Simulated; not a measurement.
# Au2Be4, PBEsol with spin-orbit coupling: a self-consistent calculation at fixed positions

Program: an electronic-structure code (development build), plane waves with its own PAW datasets. The cell is a known structure type with other elements put in, then strained and with its atoms displaced. It was generated, and needn't be a real material.

## Input

Lengths are in Å, energies in eV and positions fractional. Keys for the starting density, mixing and convergence are left out.

```yaml
crystal:
  lattice:
    - [-0.076459, 3.031937, 3.00708]
    - [3.135584, -0.028479, 2.9591]
    - [3.170072, 3.018445, -0.062967]
  atoms:
    - { symbol: Au, position: [0.974479, 0.023799, 0.998358] }
    - { symbol: Au, position: [0.259588, 0.243584, 0.239027] }
    - { symbol: Be, position: [0.617793, 0.622654, 0.654747] }
    - { symbol: Be, position: [0.124019, 0.641311, 0.610828] }
    - { symbol: Be, position: [0.612053, 0.622093, 0.15683] }
    - { symbol: Be, position: [0.616268, 0.106411, 0.652427] }
kpoints:
  mp_grid: { grid: [5, 5, 5], shift: [0.5, 0.5, 0.5] }
magnetization:
  noncollinear: true
  spin_orbit: true
scf:
  occupations: { method: fermi_dirac }
hamiltonian:
  pseudopotentials: { kind: paw_fr }
  xc: pbesol
basis:
  ecutwfc: 420
```

## Result

- Free energy: -26449.5513 eV per cell, -4408.2586 eV per atom (its zero depends on the PAW datasets)
- Energy extrapolated to zero smearing: -26449.5391 eV per cell
- Valence electrons: 46
- k-points at the start of the run: 63
- Spin: spinor wavefunctions, with every site's spin moment under 0.01 μB

Electrons near each atom are the smooth valence density's integral over a sphere (radii in Å: Au 1.40, Be 1.31). The spheres may overlap, only waves up to 11 Å⁻¹ are summed, and the values aren't ionic charges.

| Atom | Electrons |
|---|---|
| Au 1 | 18.34 |
| Au 2 | 18.33 |
| Be 3 | 2.53 |
| Be 4 | 2.48 |
| Be 5 | 2.50 |
| Be 6 | 2.52 |

Long-wave Fourier components of the smooth valence density, as its integral over the cell times exp(-iG·r), in electrons:

| h k l | d, Å | Re | Im |
|---|---|---|---|
| 1 0 0 | 3.606 | 11.0 | -10.1 |
| 0 0 1 | 3.587 | 13.1 | -11.9 |
| 0 1 0 | 3.534 | 12.5 | -13.8 |
| 1 1 1 | 3.491 | 11.3 | 12.1 |
| 0 1 1 | 3.189 | -0.01 | -3.05 |
| 1 0 1 | 3.039 | -0.34 | 1.91 |
| 1 1 0 | 3.013 | 0.06 | 0.35 |
| 1 0 -1 | 2.231 | 16.5 | 0.23 |
| 1 -1 0 | 2.215 | 16.1 | 1.71 |
| 1 1 2 | 2.185 | 16.1 | 1.31 |
| 1 2 1 | 2.152 | 15.7 | -0.34 |
| 0 1 -1 | 2.146 | 15.6 | -1.56 |
| 2 1 1 | 2.134 | 15.5 | 1.35 |
| 1 -1 -1 | 1.930 | 7.39 | 8.41 |

This state isn't known to be the ground state.
